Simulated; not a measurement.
# Cl8Pa2, PBE: a self-consistent calculation at fixed positions

Program: an electronic-structure code (development build), plane waves with its own PAW datasets. The cell is a known structure type with other elements put in, then strained and with its atoms displaced. It was generated, and needn't be a real material.

## Input

Lengths are in Å, energies in eV and positions fractional. Keys for the starting density, mixing and convergence are left out.

```yaml
crystal:
  lattice:
    - [-4.147832, 3.964816, 3.571348]
    - [4.235902, -4.180202, 3.90787]
    - [4.252515, 4.284885, -3.810203]
  atoms:
    - { symbol: Cl, position: [0.358194, 0.791314, 0.558908] }
    - { symbol: Cl, position: [0.771329, 0.703957, 0.403347] }
    - { symbol: Cl, position: [0.757409, 0.815973, 0.954406] }
    - { symbol: Cl, position: [0.772912, 0.349394, 0.041989] }
    - { symbol: Cl, position: [0.623943, 0.173328, 0.453745] }
    - { symbol: Cl, position: [0.192494, 0.616118, 0.946482] }
    - { symbol: Cl, position: [0.227484, 0.181828, 0.071058] }
    - { symbol: Cl, position: [0.195724, 0.256467, 0.55332] }
    - { symbol: Pa, position: [0.113154, 0.86801, 0.279439] }
    - { symbol: Pa, position: [0.879368, 0.149078, 0.765941] }
kpoints:
  mp_grid: { grid: [4, 3, 3], shift: [0.5, 0.0, 0.5] }
magnetization:
  spin_polarized: false
scf:
  occupations: { method: fermi_dirac }
  lower_state_search: "off"
hamiltonian:
  pseudopotentials: { kind: paw }
  xc: pbe
basis:
  ecutwfc: 420
```

## Result

- Free energy: -35949.2329 eV per cell, -3594.9233 eV per atom (its zero depends on the PAW datasets)
- Energy extrapolated to zero smearing: -35948.9506 eV per cell
- Valence electrons: 82
- k-points at the start of the run: 18
- Spin: not polarised

Electrons near each atom are the smooth valence density's integral over a sphere (radii in Å: Cl 1.28, Pa 1.40). The spheres may overlap, only waves up to 11 Å⁻¹ are summed, and the values aren't ionic charges.

| Atom | Electrons |
|---|---|
| Cl 1 | 6.30 |
| Cl 2 | 6.24 |
| Cl 3 | 6.28 |
| Cl 4 | 6.29 |
| Cl 5 | 6.34 |
| Cl 6 | 6.26 |
| Cl 7 | 6.30 |
| Cl 8 | 6.27 |
| Pa 9 | 9.73 |
| Pa 10 | 9.75 |

Long-wave Fourier components of the smooth valence density, as its integral over the cell times exp(-iG·r), in electrons:

| h k l | d, Å | Re | Im |
|---|---|---|---|
| 0 0 1 | 5.989 | -0.06 | -1.35 |
| 1 -1 0 | 5.835 | -0.28 | 0.76 |
| 0 1 -1 | 5.700 | -15.4 | -0.99 |
| 0 1 0 | 5.675 | 11.0 | -1.17 |
| 1 0 -1 | 5.539 | 13.0 | 3.23 |
| 1 0 0 | 5.379 | 12.3 | 0.55 |
| 1 -1 -1 | 4.242 | 20.7 | 5.69 |
| 1 -1 1 | 4.119 | -18.4 | -1.55 |
| 1 1 -1 | 3.734 | 0.12 | -0.41 |
| 0 1 -2 | 3.405 | 3.49 | -1.60 |
| 1 -2 0 | 3.404 | -0.37 | -1.25 |
| 1 0 -2 | 3.402 | 1.27 | -3.09 |
| 0 1 1 | 3.389 | 1.27 | -1.94 |
| 1 -2 1 | 3.377 | 5.64 | -0.30 |

This state isn't known to be the ground state.
